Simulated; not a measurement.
# SeO6H6, a composed functional: a self-consistent calculation at fixed positions

Program: an electronic-structure code (development build), plane waves with its own PAW datasets. The system is an isolated atom, molecule or cluster in a periodic box.

## Input

Lengths are in Å, energies in eV and positions fractional. Keys for the starting density, mixing and convergence are left out.

```yaml
crystal:
  lattice:
    - [13.456011, 0.0, 0.0]
    - [0.0, 13.456011, 0.0]
    - [0.0, 0.0, 13.456011]
  atoms:
    - { symbol: Se, position: [0.5, 0.5, 0.5] }
    - { symbol: O, position: [0.627802679, 0.5, 0.5] }
    - { symbol: H, position: [0.658272332, 0.5, 0.56539828] }
    - { symbol: O, position: [0.5, 0.627802679, 0.5] }
    - { symbol: H, position: [0.5, 0.658272332, 0.56539828] }
    - { symbol: O, position: [0.372197321, 0.5, 0.5] }
    - { symbol: H, position: [0.341727668, 0.5, 0.56539828] }
    - { symbol: O, position: [0.5, 0.372197321, 0.5] }
    - { symbol: H, position: [0.5, 0.341727668, 0.56539828] }
    - { symbol: O, position: [0.5, 0.5, 0.627802679] }
    - { symbol: H, position: [0.5, 0.56539828, 0.658272332] }
    - { symbol: O, position: [0.5, 0.5, 0.372197321] }
    - { symbol: H, position: [0.5, 0.56539828, 0.341727668] }
kpoints:
  mp_grid: { grid: [1, 1, 1], shift: [0.0, 0.0, 0.0] }
magnetization:
  spin_polarized: false
scf:
  occupations: { method: fermi_dirac }
  lower_state_search: "off"
hamiltonian:
  pseudopotentials: { kind: paw }
  xc: { exchange: r2scan, correlation: pbe }
basis:
  ecutwfc: 500
```

## Result

- Free energy: -8978.2392 eV per cell, -690.6338 eV per atom (its zero depends on the PAW datasets)
- Energy extrapolated to zero smearing: -8978.2392 eV per cell
- Valence electrons: 58
- k-points at the start of the run: 1
- Spin: not polarised

Electrons near each atom are the smooth valence density's integral over a sphere (radii in Å: Se 1.40, O 0.95, H 0.66). The spheres may overlap, only waves up to 11 Å⁻¹ are summed, and the values aren't ionic charges.

| Atom | Electrons |
|---|---|
| Se 1 | 18.82 |
| O 2 | 6.01 |
| H 3 | 1.04 |
| O 4 | 6.02 |
| H 5 | 1.05 |
| O 6 | 6.01 |
| H 7 | 1.04 |
| O 8 | 6.00 |
| H 9 | 1.04 |
| O 10 | 6.03 |
| H 11 | 1.05 |
| O 12 | 5.98 |
| H 13 | 1.03 |

Long-wave Fourier components of the smooth valence density, as its integral over the cell times exp(-iG·r), in electrons:

| h k l | d, Å | Re | Im |
|---|---|---|---|
| 0 0 1 | 13.456 | -52.2 | 1.12 |
| 0 1 0 | 13.456 | -52.2 | 0.56 |
| 1 0 0 | 13.456 | -52.3 | 0.00 |
| 0 1 1 | 9.515 | 46.7 | -1.23 |
| 0 1 -1 | 9.515 | 46.7 | 0.55 |
| 1 0 1 | 9.515 | 46.8 | -0.89 |
| 1 0 -1 | 9.515 | 46.8 | 0.89 |
| 1 1 0 | 9.515 | 46.8 | -0.55 |
| 1 -1 0 | 9.515 | 46.8 | 0.55 |
| 1 1 1 | 7.769 | -41.5 | 1.00 |
| 1 1 -1 | 7.769 | -41.5 | -0.34 |
| 1 -1 1 | 7.769 | -41.5 | 0.34 |
| 1 -1 -1 | 7.769 | -41.5 | -1.00 |
| 0 0 2 | 6.728 | 38.7 | -1.90 |

This state isn't known to be the ground state.
